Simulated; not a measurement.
# O6K4C2, r2SCAN: a self-consistent calculation at fixed positions

Program: an electronic-structure code (development build), plane waves with its own PAW datasets. The cell is strained, with displaced atoms. It was generated, and needn't be a real material.

## Input

Lengths are in Å, energies in eV and positions fractional. Keys for the starting density, mixing and convergence are left out.

```yaml
crystal:
  lattice:
    - [5.541026, 0.142425, 0.163155]
    - [2.646032, -4.94701, 0.042094]
    - [0.610996, -0.034618, -6.868882]
  atoms:
    - { symbol: O, position: [0.210515, 0.616331, 0.233178] }
    - { symbol: O, position: [0.814472, 0.403297, 0.741116] }
    - { symbol: K, position: [0.345493, 0.32563, 0.758811] }
    - { symbol: K, position: [0.684126, 0.640879, 0.253478] }
    - { symbol: O, position: [0.554437, 0.225406, 0.280647] }
    - { symbol: O, position: [0.214536, 0.204542, 0.208142] }
    - { symbol: O, position: [0.424446, 0.798653, 0.715273] }
    - { symbol: O, position: [0.775538, 0.81022, 0.803293] }
    - { symbol: K, position: [0.995825, 0.992345, 0.506425] }
    - { symbol: K, position: [0.020519, 0.002417, 0.999723] }
    - { symbol: C, position: [0.319221, 0.354209, 0.26638] }
    - { symbol: C, position: [0.671963, 0.682715, 0.761429] }
kpoints:
  mp_grid: { grid: [4, 4, 3], shift: [0.5, 0.0, 0.0] }
magnetization:
  spin_polarized: false
scf:
  occupations: { method: gaussian, width: 0.0532 }
  lower_state_search: "off"
hamiltonian:
  pseudopotentials: { kind: paw }
  xc: r2scan
basis:
  ecutwfc: 500
```

## Result

- Free energy: -10089.9333 eV per cell, -840.8278 eV per atom (its zero depends on the PAW datasets)
- Energy extrapolated to zero smearing: -10089.9333 eV per cell
- Valence electrons: 80
- k-points at the start of the run: 24
- Spin: not polarised

Electrons near each atom are the smooth valence density's integral over a sphere (radii in Å: O 0.95, K 1.40, C 1.06). The spheres may overlap, only waves up to 11 Å⁻¹ are summed, and the values aren't ionic charges.

| Atom | Electrons |
|---|---|
| O 1 | 5.92 |
| O 2 | 5.82 |
| K 3 | 7.84 |
| K 4 | 7.84 |
| O 5 | 6.15 |
| O 6 | 5.97 |
| O 7 | 5.99 |
| O 8 | 6.21 |
| K 9 | 7.87 |
| K 10 | 7.92 |
| C 11 | 6.23 |
| C 12 | 6.21 |

Long-wave Fourier components of the smooth valence density, as its integral over the cell times exp(-iG·r), in electrons:

| h k l | d, Å | Re | Im |
|---|---|---|---|
| 0 0 1 | 6.883 | 1.53 | 0.18 |
| 0 1 0 | 5.013 | 0.83 | -0.12 |
| 1 0 0 | 4.950 | 0.13 | -1.10 |
| 1 1 0 | 4.739 | 0.38 | -0.80 |
| 1 0 1 | 4.111 | -6.86 | -1.43 |
| 0 1 1 | 4.079 | -6.51 | 2.89 |
| 0 1 -1 | 4.026 | 7.28 | -2.27 |
| 1 1 1 | 4.013 | 4.98 | -1.65 |
| 1 0 -1 | 3.933 | 11.8 | -1.10 |
| 1 1 -1 | 3.802 | -11.0 | 1.34 |
| 0 0 2 | 3.442 | -31.5 | 0.02 |
| 1 -1 0 | 2.927 | 19.0 | -2.02 |
| 1 0 2 | 2.890 | 12.9 | -1.43 |
| 1 1 2 | 2.865 | 12.1 | -1.91 |

This state isn't known to be the ground state.
